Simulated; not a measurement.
# Cd4Te4Zn2, a composed functional: a self-consistent calculation at fixed positions

Program: an electronic-structure code (development build), plane waves with its own PAW datasets. The cell is a known structure type with other elements put in, at an estimated volume, with no exact symmetry. It was generated, and needn't be a real material.

## Input

Lengths are in Å, energies in eV and positions fractional. Keys for the starting density, mixing and convergence are left out.

```yaml
crystal:
  lattice:
    - [-0.29858628, 0.03064672, 6.59859309]
    - [7.29680774, 0.13510377, -0.33304932]
    - [3.9266249, 6.78686521, -3.43319977]
  atoms:
    - { symbol: Cd, position: [0.190216, 0.165032, 0.32028] }
    - { symbol: Cd, position: [0.889771, 0.833867, 0.726101] }
    - { symbol: Cd, position: [0.348315, 0.467811, 0.723103] }
    - { symbol: Cd, position: [0.700924, 0.527078, 0.281129] }
    - { symbol: Te, position: [0.911012, 0.27996, 0.790019] }
    - { symbol: Te, position: [0.105095, 0.692847, 0.208102] }
    - { symbol: Te, position: [0.611032, 0.086873, 0.209004] }
    - { symbol: Te, position: [0.453304, 0.888583, 0.831986] }
    - { symbol: Zn, position: [0.256552, 0.004779, 0.990176] }
    - { symbol: Zn, position: [0.798394, 0.03369, 0.987619] }
kpoints:
  mp_grid: { grid: [3, 3, 3], shift: [0.5, 0.5, 0.5] }
magnetization:
  spin_polarized: false
scf:
  occupations: { method: fermi_dirac }
  lower_state_search: "off"
hamiltonian:
  pseudopotentials: { kind: paw }
  xc: { exchange: { pbe: 0.29, b88: 0.71 }, correlation: pbe }
basis:
  ecutwfc: 420
```

## Result

- Free energy: -67700.9247 eV per cell, -6770.0925 eV per atom (its zero depends on the PAW datasets)
- Energy extrapolated to zero smearing: -67700.8582 eV per cell
- Valence electrons: 168
- k-points at the start of the run: 14
- Spin: not polarised

Electrons near each atom are the smooth valence density's integral over a sphere (radii in Å: Cd 1.40, Te 1.40, Zn 1.40). The spheres may overlap, only waves up to 11 Å⁻¹ are summed, and the values aren't ionic charges.

| Atom | Electrons |
|---|---|
| Cd 1 | 18.53 |
| Cd 2 | 18.53 |
| Cd 3 | 18.54 |
| Cd 4 | 18.52 |
| Te 5 | 14.40 |
| Te 6 | 14.14 |
| Te 7 | 14.07 |
| Te 8 | 14.12 |
| Zn 9 | 11.45 |
| Zn 10 | 11.81 |

Long-wave Fourier components of the smooth valence density, as its integral over the cell times exp(-iG·r), in electrons:

| h k l | d, Å | Re | Im |
|---|---|---|---|
| 0 0 1 | 6.731 | 22.6 | 1.83 |
| 0 1 1 | 6.502 | 17.4 | 6.43 |
| 0 1 0 | 6.297 | 19.4 | -2.01 |
| 1 0 0 | 5.938 | 6.09 | 0.46 |
| 1 0 -1 | 5.882 | -4.07 | 1.40 |
| 1 -1 -1 | 5.115 | 14.9 | -2.87 |
| 1 1 0 | 4.671 | -2.29 | 2.40 |
| 1 -1 -2 | 4.107 | -8.40 | -1.07 |
| 1 -1 0 | 4.038 | 9.93 | -2.37 |
| 1 1 1 | 3.898 | -10.9 | 9.93 |
| 0 1 2 | 3.886 | 41.0 | 5.21 |
| 1 1 -1 | 3.779 | 20.6 | -8.71 |
| 0 1 -1 | 3.755 | 34.7 | 1.60 |
| 1 0 1 | 3.728 | -0.79 | 5.59 |

This state isn't known to be the ground state.
